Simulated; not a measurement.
# Gd4Pb2Pd4, a composed functional: a self-consistent calculation at fixed positions

Program: an electronic-structure code (development build), plane waves with its own PAW datasets. The cell is a known structure type with other elements put in, at an estimated volume. It was generated, and needn't be a real material.

## Input

Lengths are in Å, energies in eV and positions fractional. Keys for the starting density, mixing and convergence are left out.

```yaml
crystal:
  lattice:
    - [7.941699, 0.0, 0.0]
    - [0.0, 7.941699, 0.0]
    - [0.0, 0.0, 3.701679]
  atoms:
    - { symbol: Gd, position: [0.1716, 0.6716, 0.5] }
    - { symbol: Gd, position: [0.3284, 0.1716, 0.5] }
    - { symbol: Gd, position: [0.8284, 0.3284, 0.5] }
    - { symbol: Gd, position: [0.6716, 0.8284, 0.5] }
    - { symbol: Pb, position: [0.0, 0.0, 0.0] }
    - { symbol: Pb, position: [0.5, 0.5, 0.0] }
    - { symbol: Pd, position: [0.3706, 0.8706, 0.0] }
    - { symbol: Pd, position: [0.1294, 0.3706, 0.0] }
    - { symbol: Pd, position: [0.6294, 0.1294, 0.0] }
    - { symbol: Pd, position: [0.8706, 0.6294, 0.0] }
kpoints:
  mp_grid: { grid: [3, 3, 5], shift: [0.5, 0.5, 0.0] }
magnetization:
  spin_polarized: false
scf:
  occupations: { method: fermi_dirac }
  lower_state_search: "off"
hamiltonian:
  pseudopotentials: { kind: paw }
  xc: { exchange: { pbe: 0.3, b88: 0.7 }, correlation: pbe }
basis:
  ecutwfc: 420
```

## Result

- Free energy: -89206.0177 eV per cell, -8920.6018 eV per atom (its zero depends on the PAW datasets)
- Energy extrapolated to zero smearing: -89204.3112 eV per cell
- Valence electrons: 172
- k-points at the start of the run: 9
- Spin: not polarised

Electrons near each atom are the smooth valence density's integral over a sphere (radii in Å: Gd 1.40, Pb 1.40, Pd 1.40). The spheres may overlap, only waves up to 11 Å⁻¹ are summed, and the values aren't ionic charges.

| Atom | Electrons |
|---|---|
| Gd 1 | 15.88 |
| Gd 2 | 15.88 |
| Gd 3 | 15.88 |
| Gd 4 | 15.88 |
| Pb 5 | 12.07 |
| Pb 6 | 12.07 |
| Pd 7 | 17.32 |
| Pd 8 | 17.32 |
| Pd 9 | 17.32 |
| Pd 10 | 17.32 |

Long-wave Fourier components of the smooth valence density, as the integral over the cell of the density times exp(-iG·r), in electrons:

| h k l | d, Å | Re | Im |
|---|---|---|---|
| 1 1 0 | 5.616 | -20.4 | 0.00 |
| 1 -1 0 | 5.616 | -20.4 | 0.00 |
| 0 2 0 | 3.971 | -12.4 | 0.00 |
| 2 0 0 | 3.971 | -12.4 | 0.00 |
| 0 0 1 | 3.702 | 22.9 | 0.00 |
| 1 2 0 | 3.552 | 2.93 | 0.00 |
| 1 -2 0 | 3.552 | -2.93 | 0.00 |
| 2 1 0 | 3.552 | -2.93 | 0.00 |
| 2 -1 0 | 3.552 | 2.93 | 0.00 |
| 1 1 1 | 3.091 | 2.56 | 0.00 |
| 1 1 -1 | 3.091 | 2.56 | 0.00 |
| 1 -1 1 | 3.091 | 2.56 | 0.00 |
| 1 -1 -1 | 3.091 | 2.56 | 0.00 |
| 2 2 0 | 2.808 | 26.2 | 0.00 |

This state isn't known to be the ground state. Spin polarisation was switched off, and a magnetic state may lie much lower.
